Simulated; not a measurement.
# Ge4, revPBE: a self-consistent calculation at fixed positions

Program: an electronic-structure code (development build), plane waves with its own PAW datasets. The cell is a known structure type with other elements put in, at an estimated volume, with no exact symmetry. It was generated, and needn't be a real material.

## Input

Lengths are in Å, energies in eV and positions fractional. Keys for the starting density, mixing and convergence are left out.

```yaml
crystal:
  lattice:
    - [4.44197694, -0.04898707, -0.08060741]
    - [-0.04898707, 4.36608064, -0.11827609]
    - [-0.07729923, -0.11342145, 4.17697817]
  atoms:
    - { symbol: Ge, position: [0.009432, 0.54985, 0.473565] }
    - { symbol: Ge, position: [0.513215, 0.034885, 0.497478] }
    - { symbol: Ge, position: [0.989489, 0.972632, 0.978364] }
    - { symbol: Ge, position: [0.486911, 0.542705, 0.021113] }
kpoints:
  mp_grid: { grid: [4, 4, 4], shift: [0.0, 0.0, 0.5] }
magnetization:
  spin_polarized: false
scf:
  occupations: { method: fermi_dirac }
  lower_state_search: "off"
hamiltonian:
  pseudopotentials: { kind: paw }
  xc: revpbe
basis:
  ecutwfc: 420
```

## Result

- Free energy: -17194.7935 eV per cell, -4298.6984 eV per atom (its zero depends on the PAW datasets)
- Energy extrapolated to zero smearing: -17194.7582 eV per cell
- Valence electrons: 56
- k-points at the start of the run: 32
- Spin: not polarised

Electrons near each atom are the smooth valence density's integral over a sphere (radii in Å: Ge 1.40). The spheres may overlap, only waves up to 11 Å⁻¹ are summed, and the values aren't ionic charges.

| Atom | Electrons |
|---|---|
| Ge 1 | 12.67 |
| Ge 2 | 12.65 |
| Ge 3 | 12.69 |
| Ge 4 | 12.64 |

Long-wave Fourier components of the smooth valence density, as its integral over the cell times exp(-iG·r), in electrons:

| h k l | d, Å | Re | Im |
|---|---|---|---|
| 1 0 0 | 4.439 | 0.04 | 0.09 |
| 0 1 0 | 4.360 | 0.52 | 6.01 |
| 0 0 1 | 4.170 | -0.03 | -1.99 |
| 1 -1 0 | 3.148 | -0.24 | -1.47 |
| 0 1 -1 | 3.100 | -0.72 | -0.57 |
| 1 0 -1 | 3.098 | 0.40 | -1.55 |
| 1 1 0 | 3.074 | 0.68 | 6.93 |
| 1 0 1 | 2.984 | -0.16 | 0.74 |
| 0 1 1 | 2.934 | 0.41 | 7.12 |
| 1 1 -1 | 2.555 | 33.1 | -6.76 |
| 1 -1 1 | 2.528 | 33.5 | 6.96 |
| 1 -1 -1 | 2.497 | 32.9 | 3.70 |
| 1 1 1 | 2.401 | 31.8 | -3.63 |
| 2 0 0 | 2.219 | 31.2 | 0.10 |

This state isn't known to be the ground state.
